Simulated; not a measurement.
# Cl8Ag2Au2, r2SCAN: a self-consistent calculation at fixed positions

Program: an electronic-structure code (development build), plane waves with its own PAW datasets. The cell is a slab in vacuum. It was generated, and needn't be a real material.

## Input

Lengths are in Å, energies in eV and positions fractional. Keys for the starting density, mixing and convergence are left out.

```yaml
crystal:
  lattice:
    - [6.79035, 0.0, 0.0]
    - [-0.273879, 11.784249, 0.0]
    - [0.0, 0.0, 16.943941]
  atoms:
    - { symbol: Cl, position: [0.012602, 0.18495, 0.16768] }
    - { symbol: Cl, position: [0.307551, 0.366765, 0.051189] }
    - { symbol: Cl, position: [0.846447, 0.858432, 0.030656] }
    - { symbol: Cl, position: [0.490978, 0.669635, 0.137057] }
    - { symbol: Cl, position: [0.217245, 0.942852, 0.149039] }
    - { symbol: Cl, position: [0.046125, 0.633188, 0.16721] }
    - { symbol: Cl, position: [0.655372, 0.091354, 0.042133] }
    - { symbol: Cl, position: [0.80807, 0.417866, 0.008187] }
    - { symbol: Ag, position: [0.198603, 0.7494, 0.033476] }
    - { symbol: Ag, position: [0.640666, 0.292307, 0.162671] }
    - { symbol: Au, position: [0.88758, 0.014498, 0.088926] }
    - { symbol: Au, position: [0.34744, 0.54883, 0.215043] }
kpoints:
  mp_grid: { grid: [3, 2, 1], shift: [0.5, 0.0, 0.0] }
magnetization:
  spin_polarized: false
scf:
  occupations: { method: fermi_dirac }
  lower_state_search: "off"
hamiltonian:
  pseudopotentials: { kind: paw }
  xc: r2scan
basis:
  ecutwfc: 500
```

## Result

- Free energy: -50200.2093 eV per cell, -4183.3508 eV per atom (its zero depends on the PAW datasets)
- Energy extrapolated to zero smearing: -50200.0506 eV per cell
- Valence electrons: 132
- k-points at the start of the run: 4
- Spin: not polarised

Electrons near each atom are the smooth valence density's integral over a sphere (radii in Å: Cl 1.28, Ag 1.40, Au 1.40). The spheres may overlap, only waves up to 11 Å⁻¹ are summed, and the values aren't ionic charges.

| Atom | Electrons |
|---|---|
| Cl 1 | 6.10 |
| Cl 2 | 5.96 |
| Cl 3 | 6.39 |
| Cl 4 | 6.28 |
| Cl 5 | 6.10 |
| Cl 6 | 6.12 |
| Cl 7 | 6.56 |
| Cl 8 | 5.94 |
| Ag 9 | 17.73 |
| Ag 10 | 17.66 |
| Au 11 | 18.27 |
| Au 12 | 17.77 |

Long-wave Fourier components of the smooth valence density, as its integral over the cell times exp(-iG·r), in electrons:

| h k l | d, Å | Re | Im |
|---|---|---|---|
| 0 0 1 | 16.944 | 90.1 | -76.1 |
| 0 1 0 | 11.784 | -3.36 | 4.71 |
| 0 1 1 | 9.675 | 5.90 | 15.9 |
| 0 1 -1 | 9.675 | 11.7 | -3.18 |
| 0 0 2 | 8.472 | 13.6 | -80.5 |
| 0 1 2 | 6.879 | 19.4 | 5.42 |
| 0 1 -2 | 6.879 | 26.2 | 18.0 |
| 1 0 0 | 6.788 | 5.08 | -4.42 |
| 1 0 1 | 6.302 | 5.13 | 7.03 |
| 1 0 -1 | 6.302 | 17.2 | -2.29 |
| 1 -1 0 | 5.942 | -8.51 | 11.1 |
| 0 2 0 | 5.892 | -1.29 | -3.94 |
| 1 1 0 | 5.824 | 59.4 | 32.0 |
| 0 0 3 | 5.648 | -19.0 | -32.1 |

This state isn't known to be the ground state.
